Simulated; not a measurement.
# Br4Sn2CdS9, PBE: a self-consistent calculation at fixed positions

Program: an electronic-structure code (development build), plane waves with its own PAW datasets. The cell is a known structure type with other elements put in, then strained and with its atoms displaced. It was generated, and needn't be a real material.

## Input

Lengths are in Å, energies in eV and positions fractional. Keys for the starting density, mixing and convergence are left out.

```yaml
crystal:
  lattice:
    - [-0.033652, 4.061709, -0.108982]
    - [6.356325, -2.086044, -0.025874]
    - [2.685281, 0.383782, -15.601358]
  atoms:
    - { symbol: Br, position: [0.737487, 0.485354, 0.880961] }
    - { symbol: Br, position: [0.254918, 0.503897, 0.123665] }
    - { symbol: Br, position: [0.352019, 0.682013, 0.560307] }
    - { symbol: Br, position: [0.624494, 0.321159, 0.434144] }
    - { symbol: Sn, position: [0.008781, 0.08775, 0.682155] }
    - { symbol: Sn, position: [0.950808, 0.927018, 0.313853] }
    - { symbol: Cd, position: [0.982547, 0.009841, 0.99462] }
    - { symbol: S, position: [0.658554, 0.292555, 0.025001] }
    - { symbol: S, position: [0.392958, 0.720806, 0.969326] }
    - { symbol: S, position: [0.09649, 0.229044, 0.847211] }
    - { symbol: S, position: [0.858453, 0.763314, 0.148904] }
    - { symbol: S, position: [0.965319, 0.992516, 0.502127] }
    - { symbol: S, position: [0.737609, 0.419482, 0.612763] }
    - { symbol: S, position: [0.30143, 0.591494, 0.38725] }
    - { symbol: S, position: [0.395346, 0.804022, 0.724462] }
    - { symbol: S, position: [0.635937, 0.193932, 0.262536] }
kpoints:
  mp_grid: { grid: [5, 3, 2], shift: [0.5, 0.5, 0.0] }
magnetization:
  spin_polarized: false
scf:
  occupations: { method: fermi_dirac }
  lower_state_search: "off"
hamiltonian:
  pseudopotentials: { kind: paw }
  xc: pbe
basis:
  ecutwfc: 420
```

## Result

- Free energy: -39546.5039 eV per cell, -2471.6565 eV per atom (its zero depends on the PAW datasets)
- Energy extrapolated to zero smearing: -39546.2603 eV per cell
- Valence electrons: 130
- k-points at the start of the run: 16
- Spin: not polarised

Electrons near each atom are the smooth valence density's integral over a sphere (radii in Å: Br 1.40, Sn 1.40, Cd 1.40, S 1.32). The spheres may overlap, only waves up to 11 Å⁻¹ are summed, and the values aren't ionic charges.

| Atom | Electrons |
|---|---|
| Br 1 | 5.89 |
| Br 2 | 5.86 |
| Br 3 | 5.87 |
| Br 4 | 5.86 |
| Sn 5 | 11.97 |
| Sn 6 | 11.98 |
| Cd 7 | 18.69 |
| S 8 | 5.08 |
| S 9 | 5.04 |
| S 10 | 5.10 |
| S 11 | 5.04 |
| S 12 | 5.00 |
| S 13 | 5.04 |
| S 14 | 5.00 |
| S 15 | 5.08 |
| S 16 | 5.10 |

Long-wave Fourier components of the smooth valence density, as its integral over the cell times exp(-iG·r), in electrons:

| h k l | d, Å | Re | Im |
|---|---|---|---|
| 0 0 1 | 15.549 | 8.17 | 0.47 |
| 0 0 2 | 7.775 | 13.8 | 0.41 |
| 0 1 0 | 6.232 | 21.5 | -1.76 |
| 0 1 1 | 6.189 | 12.8 | -1.19 |
| 0 1 -1 | 5.451 | -1.74 | -1.86 |
| 0 1 2 | 5.365 | 0.65 | 1.35 |
| 0 0 3 | 5.183 | 30.3 | 3.32 |
| 0 1 -2 | 4.479 | -2.53 | -1.01 |
| 0 1 3 | 4.400 | 30.2 | 1.33 |
| 1 -1 0 | 3.888 | 26.0 | 8.21 |
| 0 0 4 | 3.887 | 8.65 | 3.46 |
| 1 0 0 | 3.829 | 25.8 | 6.70 |
| 1 0 1 | 3.813 | 14.0 | 3.07 |
| 1 -1 -1 | 3.777 | 15.6 | 2.41 |

This state isn't known to be the ground state.
